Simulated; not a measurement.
# AgC4H12, r2SCAN: a self-consistent calculation at fixed positions

Program: an electronic-structure code (development build), plane waves with its own PAW datasets. The system is an isolated atom, molecule or cluster in a periodic box.

## Input

Lengths are in Å, energies in eV and positions fractional. Keys for the starting density, mixing and convergence are left out.

```yaml
crystal:
  lattice:
    - [14.89204, 0.0, 0.0]
    - [0.0, 15.128254, 0.0]
    - [0.0, 0.0, 15.182714]
  atoms:
    - { symbol: Ag, position: [0.523240232, 0.520763296, 0.524824689] }
    - { symbol: C, position: [0.579279895, 0.5407952, 0.378472955] }
    - { symbol: H, position: [0.636577675, 0.582022406, 0.38313852] }
    - { symbol: H, position: [0.605184498, 0.468947777, 0.359623763] }
    - { symbol: H, position: [0.521312301, 0.557463085, 0.343175506] }
    - { symbol: C, position: [0.54854564, 0.384531033, 0.567271027] }
    - { symbol: H, position: [0.616830477, 0.361631166, 0.561275477] }
    - { symbol: H, position: [0.532826158, 0.373761516, 0.63453192] }
    - { symbol: H, position: [0.51359094, 0.344410917, 0.519422031] }
    - { symbol: C, position: [0.380274722, 0.552213031, 0.535401816] }
    - { symbol: H, position: [0.374047335, 0.623850161, 0.50665581] }
    - { symbol: H, position: [0.349873877, 0.506325347, 0.480439219] }
    - { symbol: H, position: [0.353948241, 0.546671368, 0.590964098] }
    - { symbol: C, position: [0.608625459, 0.618118419, 0.608722221] }
    - { symbol: H, position: [0.650126123, 0.644341698, 0.574242868] }
    - { symbol: H, position: [0.560594152, 0.655589083, 0.638265296] }
    - { symbol: H, position: [0.638888174, 0.572378223, 0.656824494] }
kpoints:
  mp_grid: { grid: [1, 1, 1], shift: [0.0, 0.0, 0.0] }
magnetization:
  spin_polarized: false
scf:
  occupations: { method: fermi_dirac }
  lower_state_search: "off"
hamiltonian:
  pseudopotentials: { kind: paw }
  xc: r2scan
total_charge: 1
basis:
  ecutwfc: 500
```

## Result

- Free energy: -8789.6282 eV per cell, -517.0370 eV per atom (its zero depends on the PAW datasets)
- Energy extrapolated to zero smearing: -8789.4634 eV per cell
- Valence electrons: 46
- k-points at the start of the run: 1
- Spin: not polarised

Electrons near each atom are the smooth valence density's integral over a sphere (radii in Å: Ag 1.40, C 1.06, H 0.66). The spheres may overlap, only waves up to 11 Å⁻¹ are summed, and the values aren't ionic charges.

| Atom | Electrons |
|---|---|
| Ag 1 | 18.03 |
| C 2 | 4.19 |
| H 3 | 0.90 |
| H 4 | 0.75 |
| H 5 | 0.91 |
| C 6 | 4.33 |
| H 7 | 0.88 |
| H 8 | 0.90 |
| H 9 | 0.87 |
| C 10 | 4.29 |
| H 11 | 0.77 |
| H 12 | 0.76 |
| H 13 | 1.09 |
| C 14 | 4.49 |
| H 15 | 1.15 |
| H 16 | 0.96 |
| H 17 | 0.85 |

Long-wave Fourier components of the smooth valence density, as its integral over the cell times exp(-iG·r), in electrons:

| h k l | d, Å | Re | Im |
|---|---|---|---|
| 0 0 1 | 15.183 | -40.2 | 6.48 |
| 0 1 0 | 15.128 | -40.3 | 5.99 |
| 1 0 0 | 14.892 | -39.8 | 7.44 |
| 0 1 1 | 10.716 | 34.8 | -9.28 |
| 0 1 -1 | 10.716 | 36.2 | -0.17 |
| 1 0 1 | 10.632 | 34.3 | -10.7 |
| 1 0 -1 | 10.632 | 35.8 | 0.16 |
| 1 1 0 | 10.613 | 34.2 | -9.99 |
| 1 -1 0 | 10.613 | 36.0 | -1.52 |
| 1 1 1 | 8.698 | -30.7 | 10.8 |
| 1 1 -1 | 8.698 | -31.0 | 3.86 |
| 1 -1 1 | 8.698 | -31.5 | 4.92 |
| 1 -1 -1 | 8.698 | -31.2 | -3.56 |
| 0 0 2 | 7.591 | 26.6 | -11.9 |

This state isn't known to be the ground state.
